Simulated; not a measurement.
# B3N6LiSr4, r2SCAN: a self-consistent calculation at fixed positions

Program: an electronic-structure code (development build), plane waves with its own PAW datasets. The cell is strained, with displaced atoms. It was generated, and needn't be a real material.

## Input

Lengths are in Å, energies in eV and positions fractional. Keys for the starting density, mixing and convergence are left out.

```yaml
crystal:
  lattice:
    - [-3.704006, 3.6901, 3.750548]
    - [3.648743, -3.731524, 3.736708]
    - [3.640658, 3.668175, -3.791971]
  atoms:
    - { symbol: B, position: [0.984976, 0.490989, 0.483646] }
    - { symbol: B, position: [0.493823, 0.001874, 0.500191] }
    - { symbol: B, position: [0.494118, 0.495728, 0.011469] }
    - { symbol: "N", position: [0.011553, 0.340432, 0.341556] }
    - { symbol: "N", position: [0.293421, 0.978584, 0.301452] }
    - { symbol: "N", position: [0.964362, 0.673578, 0.659314] }
    - { symbol: "N", position: [0.689571, 0.015965, 0.682751] }
    - { symbol: "N", position: [0.297246, 0.310326, 0.99793] }
    - { symbol: "N", position: [0.68132, 0.700895, 0.005792] }
    - { symbol: Li, position: [0.016251, 0.981183, 0.004492] }
    - { symbol: Sr, position: [0.478795, 0.490556, 0.484783] }
    - { symbol: Sr, position: [0.507635, 0.000458, 0.010637] }
    - { symbol: Sr, position: [0.998064, 0.984839, 0.479464] }
    - { symbol: Sr, position: [0.02503, 0.52602, 0.018355] }
kpoints:
  mp_grid: { grid: [4, 4, 4], shift: [0.5, 0.0, 0.0] }
magnetization:
  spin_polarized: false
scf:
  occupations: { method: fermi_dirac }
  lower_state_search: "off"
hamiltonian:
  pseudopotentials: { kind: paw }
  xc: r2scan
basis:
  ecutwfc: 500
```

## Result

- Free energy: -17219.9129 eV per cell, -1229.9938 eV per atom (its zero depends on the PAW datasets)
- Energy extrapolated to zero smearing: -17219.9129 eV per cell
- Valence electrons: 82
- k-points at the start of the run: 32
- Spin: not polarised

Electrons near each atom are the smooth valence density's integral over a sphere (radii in Å: B 1.15, N 1.02, Li 1.40, Sr 1.40). The spheres may overlap, only waves up to 11 Å⁻¹ are summed, and the values aren't ionic charges.

| Atom | Electrons |
|---|---|
| B 1 | 4.98 |
| B 2 | 4.29 |
| B 3 | 3.82 |
| N 4 | 5.36 |
| N 5 | 5.14 |
| N 6 | 5.07 |
| N 7 | 5.07 |
| N 8 | 5.07 |
| N 9 | 4.97 |
| Li 10 | 2.91 |
| Sr 11 | 8.13 |
| Sr 12 | 8.09 |
| Sr 13 | 8.15 |
| Sr 14 | 8.15 |

Long-wave Fourier components of the smooth valence density, as the integral over the cell of the density times exp(-iG·r), in electrons:

| h k l | d, Å | Re | Im |
|---|---|---|---|
| 0 1 -1 | 5.277 | 1.83 | 0.70 |
| 1 0 -1 | 5.262 | 2.29 | -0.19 |
| 1 -1 0 | 5.223 | 2.04 | -0.11 |
| 1 0 0 | 5.218 | 3.23 | -1.54 |
| 0 1 0 | 5.183 | 1.75 | 2.02 |
| 0 0 1 | 5.133 | 1.08 | -3.62 |
| 1 1 -1 | 3.743 | -5.83 | 1.28 |
| 1 -1 1 | 3.679 | -5.43 | 0.92 |
| 1 -1 -1 | 3.644 | -4.42 | 0.47 |
| 1 1 -2 | 3.051 | -11.9 | -0.49 |
| 2 0 -1 | 3.046 | -8.73 | -2.90 |
| 0 2 -1 | 3.039 | -12.6 | 0.20 |
| 1 -2 1 | 3.029 | -8.60 | 0.01 |
| 2 -1 0 | 3.021 | -8.87 | -2.96 |

This state isn't known to be the ground state.
